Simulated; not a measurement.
# CsRb3P6, PBE: a self-consistent calculation at fixed positions

Program: an electronic-structure code (development build), plane waves with its own PAW datasets. The cell is a crystal's, with a point defect. It was generated, and needn't be a real material.

## Input

Lengths are in Å, energies in eV and positions fractional. Keys for the starting density, mixing and convergence are left out.

```yaml
crystal:
  lattice:
    - [-4.852636, 0.010529, 4.505288]
    - [4.834658, -0.073756, 4.48605]
    - [-0.072935, 7.359302, 4.444339]
  atoms:
    - { symbol: Cs, position: [0.721242, 0.30808, 0.99068] }
    - { symbol: Rb, position: [0.265916, 0.721687, 0.00158] }
    - { symbol: Rb, position: [0.75226, 0.254055, 0.495181] }
    - { symbol: Rb, position: [0.229752, 0.746419, 0.52455] }
    - { symbol: P, position: [0.138358, 0.129427, 0.120005] }
    - { symbol: P, position: [0.282434, 0.262033, 0.847858] }
    - { symbol: P, position: [0.867789, 0.859812, 0.876402] }
    - { symbol: P, position: [0.733496, 0.72483, 0.151658] }
    - { symbol: P, position: [0.835737, 0.847183, 0.298733] }
    - { symbol: P, position: [0.140135, 0.134226, 0.709128] }
kpoints:
  mp_grid: { grid: [3, 3, 3], shift: [0.0, 0.0, 0.5] }
magnetization:
  spin_polarized: false
scf:
  occupations: { method: fermi_dirac }
  lower_state_search: "off"
hamiltonian:
  pseudopotentials: { kind: paw }
  xc: pbe
basis:
  ecutwfc: 420
```

## Result

- Free energy: -20010.5709 eV per cell, -2001.0571 eV per atom (its zero depends on the PAW datasets)
- Energy extrapolated to zero smearing: -20010.5678 eV per cell
- Valence electrons: 66
- k-points at the start of the run: 14
- Spin: not polarised

Electrons near each atom are the smooth valence density's integral over a sphere (radii in Å: Cs 1.40, Rb 1.40, P 1.39). The spheres may overlap, only waves up to 11 Å⁻¹ are summed, and the values aren't ionic charges.

| Atom | Electrons |
|---|---|
| Cs 1 | 6.72 |
| Rb 2 | 7.49 |
| Rb 3 | 7.45 |
| Rb 4 | 7.45 |
| P 5 | 4.81 |
| P 6 | 4.98 |
| P 7 | 4.93 |
| P 8 | 5.10 |
| P 9 | 4.82 |
| P 10 | 4.84 |

Long-wave Fourier components of the smooth valence density, as its integral over the cell times exp(-iG·r), in electrons:

| h k l | d, Å | Re | Im |
|---|---|---|---|
| 0 0 1 | 7.389 | 8.61 | 1.41 |
| 0 1 0 | 6.058 | 5.29 | 1.23 |
| 1 0 1 | 6.032 | 8.19 | -0.66 |
| 1 0 0 | 6.025 | 7.66 | -0.24 |
| 0 1 1 | 5.959 | 5.92 | 1.18 |
| 1 -1 0 | 4.843 | -3.13 | -2.83 |
| 1 1 1 | 4.495 | -4.68 | 0.45 |
| 1 -1 1 | 4.083 | 8.18 | -1.66 |
| 1 -1 -1 | 4.019 | 6.65 | -0.03 |
| 0 1 -1 | 3.985 | -6.35 | 0.78 |
| 1 0 2 | 3.951 | -7.15 | -1.41 |
| 1 0 -1 | 3.946 | -7.63 | -1.59 |
| 0 1 2 | 3.902 | -4.19 | 0.75 |
| 1 1 0 | 3.865 | 12.8 | -0.02 |

This state isn't known to be the ground state.
